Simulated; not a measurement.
# N2Br2H8, a composed functional: a self-consistent calculation at fixed positions

Program: an electronic-structure code (development build), plane waves with its own PAW datasets. The cell is a slab in vacuum. It was generated, and needn't be a real material.

## Input

Lengths are in Å, energies in eV and positions fractional. Keys for the starting density, mixing and convergence are left out.

```yaml
crystal:
  lattice:
    - [4.112307, 0.0, 0.0]
    - [-0.058898, -3.98372, 0.0]
    - [0.0, 0.0, 20.972627]
  atoms:
    - { symbol: "N", position: [0.024174, 0.003003, 0.06404] }
    - { symbol: "N", position: [0.041363, 0.049102, 0.258625] }
    - { symbol: Br, position: [0.525373, 0.526955, 0.161709] }
    - { symbol: Br, position: [0.564938, 0.538445, 0.357886] }
    - { symbol: H, position: [0.176063, 0.1533, 0.095289] }
    - { symbol: H, position: [0.202596, 0.199241, 0.289247] }
    - { symbol: H, position: [0.162182, 0.858685, 0.037145] }
    - { symbol: H, position: [0.190426, 0.887584, 0.228624] }
    - { symbol: H, position: [0.861356, 0.143978, 0.033642] }
    - { symbol: H, position: [0.912359, 0.176259, 0.232173] }
    - { symbol: H, position: [0.86173, 0.874869, 0.091862] }
    - { symbol: H, position: [0.917183, 0.883857, 0.289458] }
kpoints:
  mp_grid: { grid: [5, 5, 1], shift: [0.0, 0.5, 0.0] }
magnetization:
  spin_polarized: false
scf:
  occupations: { method: cold, width: 0.0138 }
  lower_state_search: "off"
hamiltonian:
  pseudopotentials: { kind: paw }
  xc: { exchange: r2scan, correlation: pbesol }
basis:
  ecutwfc: 500
```

## Result

- Free energy: -6503.0714 eV per cell, -541.9226 eV per atom (its zero depends on the PAW datasets)
- Energy extrapolated to zero smearing: -6503.0710 eV per cell
- Valence electrons: 32
- k-points at the start of the run: 13
- Spin: not polarised

Electrons near each atom are the smooth valence density's integral over a sphere (radii in Å: N 1.02, Br 1.40, H 0.66). The spheres may overlap, only waves up to 11 Å⁻¹ are summed, and the values aren't ionic charges.

| Atom | Electrons |
|---|---|
| N 1 | 5.61 |
| N 2 | 5.64 |
| Br 3 | 6.11 |
| Br 4 | 6.00 |
| H 5 | 0.82 |
| H 6 | 0.80 |
| H 7 | 1.00 |
| H 8 | 0.82 |
| H 9 | 0.83 |
| H 10 | 1.15 |
| H 11 | 0.94 |
| H 12 | 0.87 |

Long-wave Fourier components of the smooth valence density, as its integral over the cell times exp(-iG·r), in electrons:

| h k l | d, Å | Re | Im |
|---|---|---|---|
| 0 0 1 | 20.973 | 6.69 | -23.5 |
| 0 0 2 | 10.486 | -6.89 | -4.41 |
| 0 0 3 | 6.991 | 3.21 | -2.98 |
| 0 0 4 | 5.243 | -2.08 | -6.12 |
| 0 0 5 | 4.194 | -1.54 | -2.03 |
| 1 0 0 | 4.112 | 2.53 | 0.10 |
| 1 0 1 | 4.035 | 4.98 | -2.06 |
| 1 0 -1 | 4.035 | 4.90 | -0.56 |
| 0 1 0 | 3.984 | 2.49 | 0.05 |
| 0 1 1 | 3.914 | 4.99 | -0.93 |
| 0 1 -1 | 3.914 | 5.41 | 0.38 |
| 1 0 2 | 3.828 | -0.31 | -2.83 |
| 1 0 -2 | 3.828 | 2.50 | 3.61 |
| 0 1 2 | 3.724 | 1.05 | -2.66 |

This state isn't known to be the ground state.
